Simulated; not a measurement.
# Ru2O6C2H4, PBE: a self-consistent calculation at fixed positions

Program: an electronic-structure code (development build), plane waves with its own PAW datasets. The cell is a known structure type with other elements put in, then strained and with its atoms displaced. It was generated, and needn't be a real material.

## Input

Lengths are in Å, energies in eV and positions fractional. Keys for the starting density, mixing and convergence are left out.

```yaml
crystal:
  lattice:
    - [3.474063, -0.038408, -0.046558]
    - [-0.070024, 5.651343, 0.011933]
    - [-1.682377, 0.031731, 7.561946]
  atoms:
    - { symbol: Ru, position: [0.465524, 0.509776, 0.499523] }
    - { symbol: Ru, position: [0.48649, 0.004605, 0.502521] }
    - { symbol: O, position: [0.106817, 0.740931, 0.44986] }
    - { symbol: O, position: [0.893894, 0.236909, 0.569326] }
    - { symbol: O, position: [0.440908, 0.444377, 0.241096] }
    - { symbol: O, position: [0.556349, 0.946045, 0.773291] }
    - { symbol: O, position: [0.551519, 0.552293, 0.755848] }
    - { symbol: O, position: [0.444432, 0.066876, 0.235568] }
    - { symbol: C, position: [0.402307, 0.24114, 0.148732] }
    - { symbol: C, position: [0.55843, 0.75509, 0.834631] }
    - { symbol: H, position: [0.394261, 0.247942, 0.007984] }
    - { symbol: H, position: [0.584563, 0.763822, 0.998378] }
    - { symbol: H, position: [0.01077, 0.772269, 0.316873] }
    - { symbol: H, position: [0.961706, 0.260578, 0.689952] }
kpoints:
  mp_grid: { grid: [5, 3, 3], shift: [0.0, 0.0, 0.0] }
magnetization:
  spin_polarized: false
scf:
  occupations: { method: tetrahedron }
  lower_state_search: "off"
hamiltonian:
  pseudopotentials: { kind: paw }
  xc: pbe
basis:
  ecutwfc: 420
```

## Result

- Free energy: -15718.6993 eV per cell, -1122.7642 eV per atom (its zero depends on the PAW datasets)
- Valence electrons: 80
- k-points at the start of the run: 23
- Spin: not polarised

Electrons near each atom are the smooth valence density's integral over a sphere (radii in Å: Ru 1.40, O 0.95, C 1.06, H 0.66). The spheres may overlap, only waves up to 11 Å⁻¹ are summed, and the values aren't ionic charges.

| Atom | Electrons |
|---|---|
| Ru 1 | 15.69 |
| Ru 2 | 15.55 |
| O 3 | 5.96 |
| O 4 | 5.95 |
| O 5 | 5.87 |
| O 6 | 6.11 |
| O 7 | 5.95 |
| O 8 | 6.11 |
| C 9 | 5.63 |
| C 10 | 5.67 |
| H 11 | 0.87 |
| H 12 | 0.71 |
| H 13 | 0.92 |
| H 14 | 1.19 |

Long-wave Fourier components of the smooth valence density, as its integral over the cell times exp(-iG·r), in electrons:

| h k l | d, Å | Re | Im |
|---|---|---|---|
| 0 0 1 | 7.539 | -32.8 | 0.94 |
| 0 1 0 | 5.650 | 0.33 | -0.10 |
| 0 1 1 | 4.529 | -6.43 | -0.38 |
| 0 1 -1 | 4.514 | 7.85 | -1.31 |
| 0 0 2 | 3.769 | 9.13 | -1.10 |
| 1 0 -1 | 3.389 | 19.3 | 2.88 |
| 1 0 0 | 3.380 | -35.5 | -3.86 |
| 0 1 2 | 3.141 | -11.7 | 1.05 |
| 0 1 -2 | 3.131 | 12.5 | 1.31 |
| 1 -1 -1 | 2.937 | 18.7 | -0.64 |
| 1 -1 0 | 2.929 | -1.00 | 2.06 |
| 1 1 -1 | 2.877 | -19.3 | -2.12 |
| 1 1 0 | 2.873 | 0.64 | 1.49 |
| 1 0 -2 | 2.866 | 1.33 | -2.47 |

This state isn't known to be the ground state.
